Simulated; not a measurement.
# Cu4K4O8, PBE +U: a self-consistent calculation at fixed positions

Program: an electronic-structure code (development build), plane waves with its own PAW datasets. The cell matches entry 1530993 of the Crystallography Open Database, at 0.962 times its volume per atom.

## Input

Lengths are in Å, energies in eV and positions fractional. Keys for the starting density, mixing and convergence are left out.

```yaml
crystal:
  lattice:
    - [2.15923231, 5.77391059, 0.0]
    - [2.15923231, -5.77391059, 0.0]
    - [0.0, 0.0, -10.69399903]
  atoms:
    - { symbol: Cu, position: [0.0059, 0.9941, 0.375] }
    - { symbol: Cu, position: [0.0059, 0.9941, 0.875] }
    - { symbol: Cu, position: [0.9941, 0.0059, 0.125] }
    - { symbol: Cu, position: [0.9941, 0.0059, 0.625] }
    - { symbol: K, position: [0.3005, 0.6995, 0.375] }
    - { symbol: K, position: [0.3005, 0.6995, 0.875] }
    - { symbol: K, position: [0.6995, 0.3005, 0.125] }
    - { symbol: K, position: [0.6995, 0.3005, 0.625] }
    - { symbol: O, position: [0.1049, 0.8951, 0.0] }
    - { symbol: O, position: [0.1049, 0.8951, 0.5] }
    - { symbol: O, position: [0.8951, 0.1049, 0.25] }
    - { symbol: O, position: [0.8951, 0.1049, 0.75] }
    - { symbol: O, position: [0.8951, 0.1049, 0.0] }
    - { symbol: O, position: [0.8951, 0.1049, 0.5] }
    - { symbol: O, position: [0.1049, 0.8951, 0.25] }
    - { symbol: O, position: [0.1049, 0.8951, 0.75] }
kpoints:
  mp_grid: { grid: [5, 5, 2], shift: [0.0, 0.0, 0.0] }
magnetization:
  spin_polarized: false
scf:
  occupations: { method: fermi_dirac, width: 0.04 }
hamiltonian:
  pseudopotentials: { kind: paw }
  xc: pbe
  hubbard:
    projectors: all-electron-ortho-atomic
    sites: [{ species: Cu, l: d, u_eff: 1.84 }]
basis:
  ecutwfc: 420
```

## Result

- Free energy: -37185.2593 eV per cell, -2324.0787 eV per atom (its zero depends on the PAW datasets)
- Energy extrapolated to zero smearing: -37185.2593 eV per cell
- Valence electrons: 160
- k-points at the start of the run: 18
- Spin: not polarised

Electrons near each atom are the smooth valence density's integral over a sphere (radii in Å: Cu 1.40, K 1.40, O 0.95). The spheres may overlap, only waves up to 11 Å⁻¹ are summed, and the values aren't ionic charges.

| Atom | Electrons |
|---|---|
| Cu 1 | 20.19 |
| Cu 2 | 20.19 |
| Cu 3 | 20.19 |
| Cu 4 | 20.19 |
| K 5 | 7.88 |
| K 6 | 7.88 |
| K 7 | 7.88 |
| K 8 | 7.88 |
| O 9 | 5.67 |
| O 10 | 5.67 |
| O 11 | 5.67 |
| O 12 | 5.67 |
| O 13 | 5.67 |
| O 14 | 5.67 |
| O 15 | 5.67 |
| O 16 | 5.67 |

Eigenvalues of the Hubbard occupation matrices (for one spin):

- Cu 1 3d: 0.64 0.97 0.99 0.99 1.00
- Cu 2 3d: 0.64 0.97 0.99 0.99 1.00
- Cu 3 3d: 0.64 0.97 0.99 0.99 1.00
- Cu 4 3d: 0.64 0.97 0.99 0.99 1.00

Long-wave Fourier components of the smooth valence density, as its integral over the cell times exp(-iG·r), in electrons:

| h k l | d, Å | Re | Im |
|---|---|---|---|
| 1 -1 0 | 5.774 | 56.6 | 0.00 |
| 0 1 0 | 4.045 | 89.0 | 0.00 |
| 1 0 0 | 4.045 | 89.0 | 0.00 |
| 1 -1 2 | 3.923 | -10.0 | 0.00 |
| 1 -1 -2 | 3.923 | 10.0 | 0.00 |
| 0 1 2 | 3.226 | -22.8 | 0.00 |
| 0 1 -2 | 3.226 | 22.8 | 0.00 |
| 1 0 2 | 3.226 | 22.8 | 0.00 |
| 1 0 -2 | 3.226 | -22.8 | 0.00 |
| 2 -2 0 | 2.887 | 30.6 | 0.00 |
| 1 -2 0 | 2.873 | 58.0 | 0.00 |
| 2 -1 0 | 2.873 | 58.0 | 0.00 |
| 0 0 4 | 2.674 | -39.2 | 0.00 |
| 2 -2 2 | 2.540 | 24.2 | 0.00 |

This state isn't known to be the ground state.
